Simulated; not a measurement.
# HCu2S4, PBE +U: a self-consistent calculation at fixed positions

Program: an electronic-structure code (development build), plane waves with its own PAW datasets. The cell is a known structure type with other elements put in, then strained and with its atoms displaced. It was generated, and needn't be a real material.

## Input

Lengths are in Å, energies in eV and positions fractional. Keys for the starting density, mixing and convergence are left out.

```yaml
crystal:
  lattice:
    - [-0.111487, 5.355496, -0.011462]
    - [5.514104, -0.111487, 0.110429]
    - [2.599194, 2.632604, -4.943231]
  atoms:
    - { symbol: H, position: [0.017921, 0.009686, 0.993974] }
    - { symbol: Cu, position: [0.993682, 0.493556, 0.000695], spin: 1, spin_axis: [-0.5, 0.86602, 0.0] }
    - { symbol: Cu, position: [0.482212, 0.9911, 0.00659], spin: 1, spin_axis: [-0.49999, -0.86603, 0.0] }
    - { symbol: S, position: [0.374031, 0.352185, 0.766171] }
    - { symbol: S, position: [0.649152, 0.122845, 0.239321] }
    - { symbol: S, position: [0.893722, 0.874404, 0.768989] }
    - { symbol: S, position: [0.121006, 0.63683, 0.238506] }
kpoints:
  mp_grid: { grid: [4, 4, 4], shift: [0.5, 0.0, 0.0] }
magnetization:
  noncollinear: true
  spin_orbit: false
scf:
  occupations: { method: fermi_dirac }
hamiltonian:
  pseudopotentials: { kind: paw }
  xc: pbe
  hubbard:
    projectors: all-electron-ortho-atomic
    sites: [{ species: Cu, l: d, u_eff: 4.79 }]
basis:
  ecutwfc: 420
```

## Result

- Free energy: -16869.0217 eV per cell, -2409.8602 eV per atom (its zero depends on the PAW datasets)
- Energy extrapolated to zero smearing: -16868.8920 eV per cell
- Valence electrons: 63
- k-points at the start of the run: 64
- Spin: spinor wavefunctions
- Total spin moment of the cell: about (0.0, 0.0, 0.0) μB

Electrons near each atom are the smooth valence density's integral over a sphere (radii in Å: H 0.66, Cu 1.40, S 1.32). The spheres may overlap, only waves up to 11 Å⁻¹ are summed, and the values aren't ionic charges. The spin moments are the program's own, under a smooth weight round each atom that overlaps its neighbours', so an atom can show some of a neighbour's spin and they needn't add up to the total.

| Atom | Electrons | Spin moment (x, y, z), μB |
|---|---|---|
| H 1 | 0.43 | 0.00, 0.00, 0.00 |
| Cu 2 | 18.89 | 0.00, 0.00, 0.00 |
| Cu 3 | 18.84 | 0.00, 0.00, 0.00 |
| S 4 | 5.06 | 0.00, 0.00, 0.00 |
| S 5 | 5.11 | 0.00, 0.00, 0.00 |
| S 6 | 5.05 | -0.01, 0.00, 0.00 |
| S 7 | 5.13 | -0.01, 0.00, 0.00 |

Eigenvalues of the Hubbard occupation matrices (spin and orbital together):

- Cu 2 3d: 0.92 0.92 0.95 0.95 0.97 0.97 0.99 0.99 0.99 0.99
- Cu 3 3d: 0.92 0.93 0.96 0.96 0.96 0.96 0.99 0.99 0.99 0.99

Long-wave Fourier components of the smooth valence density, as its integral over the cell times exp(-iG·r), in electrons:

| h k l | d, Å | Re | Im |
|---|---|---|---|
| 0 0 1 | 4.990 | 36.4 | -0.80 |
| 0 1 0 | 4.906 | 1.49 | 0.08 |
| 0 1 1 | 4.742 | 1.51 | -0.16 |
| 1 0 1 | 4.723 | 1.82 | -0.83 |
| 1 0 0 | 4.711 | 1.74 | -1.19 |
| 1 -1 0 | 3.919 | -31.3 | -1.63 |
| 1 1 1 | 3.762 | -30.6 | -2.82 |
| 1 -1 1 | 3.129 | -27.9 | 10.5 |
| 1 1 0 | 3.041 | -28.0 | 6.53 |
| 1 -1 -1 | 3.037 | -29.2 | -11.8 |
| 1 1 2 | 2.968 | -29.0 | -12.0 |
| 0 1 -1 | 2.900 | 0.12 | 0.61 |
| 1 0 -1 | 2.821 | 0.20 | -1.49 |
| 0 1 2 | 2.798 | 0.13 | -0.62 |

This state isn't known to be the ground state.
